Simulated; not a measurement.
# Pt4Zr4Ge4Co4In4P4, PBE: a self-consistent calculation at fixed positions

Program: an electronic-structure code (development build), plane waves with its own PAW datasets. The cell is a stack of two films. It was generated, and needn't be a real material.

## Input

Lengths are in Å, energies in eV and positions fractional. Keys for the starting density, mixing and convergence are left out.

```yaml
crystal:
  lattice:
    - [7.544845, -0.043396, -0.013061]
    - [-0.037854, 6.59832, 0.026103]
    - [-0.014773, 0.033849, 8.472903]
  atoms:
    - { symbol: Pt, position: [0.130997, 0.165122, 0.367636] }
    - { symbol: Pt, position: [0.627688, 0.350363, 0.105487] }
    - { symbol: Pt, position: [0.501962, 0.655657, 0.370275] }
    - { symbol: Pt, position: [0.002941, 0.849733, 0.139347] }
    - { symbol: Zr, position: [0.750486, 0.021053, 0.365541] }
    - { symbol: Zr, position: [0.248956, 0.458201, 0.113371] }
    - { symbol: Zr, position: [0.876382, 0.50974, 0.373706] }
    - { symbol: Zr, position: [0.375898, 0.974007, 0.131161] }
    - { symbol: Ge, position: [0.434426, 0.255721, 0.363008] }
    - { symbol: Ge, position: [0.948374, 0.263978, 0.127322] }
    - { symbol: Ge, position: [0.195457, 0.760113, 0.365784] }
    - { symbol: Ge, position: [0.695003, 0.748913, 0.127827] }
    - { symbol: Co, position: [0.630824, 0.69404, 0.663939] }
    - { symbol: Co, position: [0.129786, 0.895063, 0.873881] }
    - { symbol: Co, position: [0.012859, 0.20044, 0.657925] }
    - { symbol: Co, position: [0.503942, 0.391219, 0.880075] }
    - { symbol: In, position: [0.253669, 0.554837, 0.647401] }
    - { symbol: In, position: [0.744222, 0.99375, 0.864757] }
    - { symbol: In, position: [0.399866, 0.065561, 0.648137] }
    - { symbol: In, position: [0.900495, 0.499888, 0.856715] }
    - { symbol: P, position: [0.684679, 0.29855, 0.657853] }
    - { symbol: P, position: [0.203411, 0.297193, 0.8753] }
    - { symbol: P, position: [0.944411, 0.812146, 0.662405] }
    - { symbol: P, position: [0.42393, 0.774933, 0.857521] }
kpoints:
  mp_grid: { grid: [3, 3, 2], shift: [0.5, 0.0, 0.5] }
magnetization:
  spin_polarized: false
scf:
  occupations: { method: fermi_dirac, width: 0.1018 }
  lower_state_search: "off"
hamiltonian:
  pseudopotentials: { kind: paw }
  xc: pbe
basis:
  ecutwfc: 420
```

## Result

- Free energy: -129929.6268 eV per cell, -5413.7344 eV per atom (its zero depends on the PAW datasets)
- Energy extrapolated to zero smearing: -129929.2647 eV per cell
- Valence electrons: 316
- k-points at the start of the run: 9
- Spin: not polarised

Electrons near each atom are the smooth valence density's integral over a sphere (radii in Å: Pt 1.40, Zr 1.40, Ge 1.40, Co 1.39, In 1.40, P 1.39). The spheres may overlap, only waves up to 11 Å⁻¹ are summed, and the values aren't ionic charges.

| Atom | Electrons |
|---|---|
| Pt 1 | 17.16 |
| Pt 2 | 17.26 |
| Pt 3 | 17.09 |
| Pt 4 | 17.17 |
| Zr 5 | 9.90 |
| Zr 6 | 10.25 |
| Zr 7 | 9.91 |
| Zr 8 | 10.02 |
| Ge 9 | 13.27 |
| Ge 10 | 13.29 |
| Ge 11 | 13.26 |
| Ge 12 | 13.25 |
| Co 13 | 16.60 |
| Co 14 | 16.74 |
| Co 15 | 16.52 |
| Co 16 | 17.15 |
| In 17 | 11.50 |
| In 18 | 11.53 |
| In 19 | 11.51 |
| In 20 | 11.54 |
| P 21 | 4.54 |
| P 22 | 4.89 |
| P 23 | 4.58 |
| P 24 | 4.70 |

Long-wave Fourier components of the smooth valence density, as its integral over the cell times exp(-iG·r), in electrons:

| h k l | d, Å | Re | Im |
|---|---|---|---|
| 0 0 1 | 8.473 | 11.1 | -15.8 |
| 1 0 0 | 7.544 | -0.64 | -3.05 |
| 0 1 0 | 6.598 | -2.47 | -2.93 |
| 1 0 -1 | 5.644 | 9.43 | 19.0 |
| 1 0 1 | 5.625 | 4.40 | 16.1 |
| 0 1 1 | 5.226 | -1.83 | -3.53 |
| 0 1 -1 | 5.186 | -1.94 | 0.60 |
| 1 -1 0 | 4.995 | 33.7 | -6.17 |
| 1 1 0 | 4.939 | 22.0 | -18.7 |
| 1 -1 -1 | 4.319 | 4.51 | -26.6 |
| 1 -1 1 | 4.287 | -8.36 | -26.8 |
| 1 1 1 | 4.274 | 20.2 | 17.3 |
| 1 1 -1 | 4.260 | 14.0 | 23.6 |
| 0 0 2 | 4.236 | -29.4 | 4.25 |

This state isn't known to be the ground state.
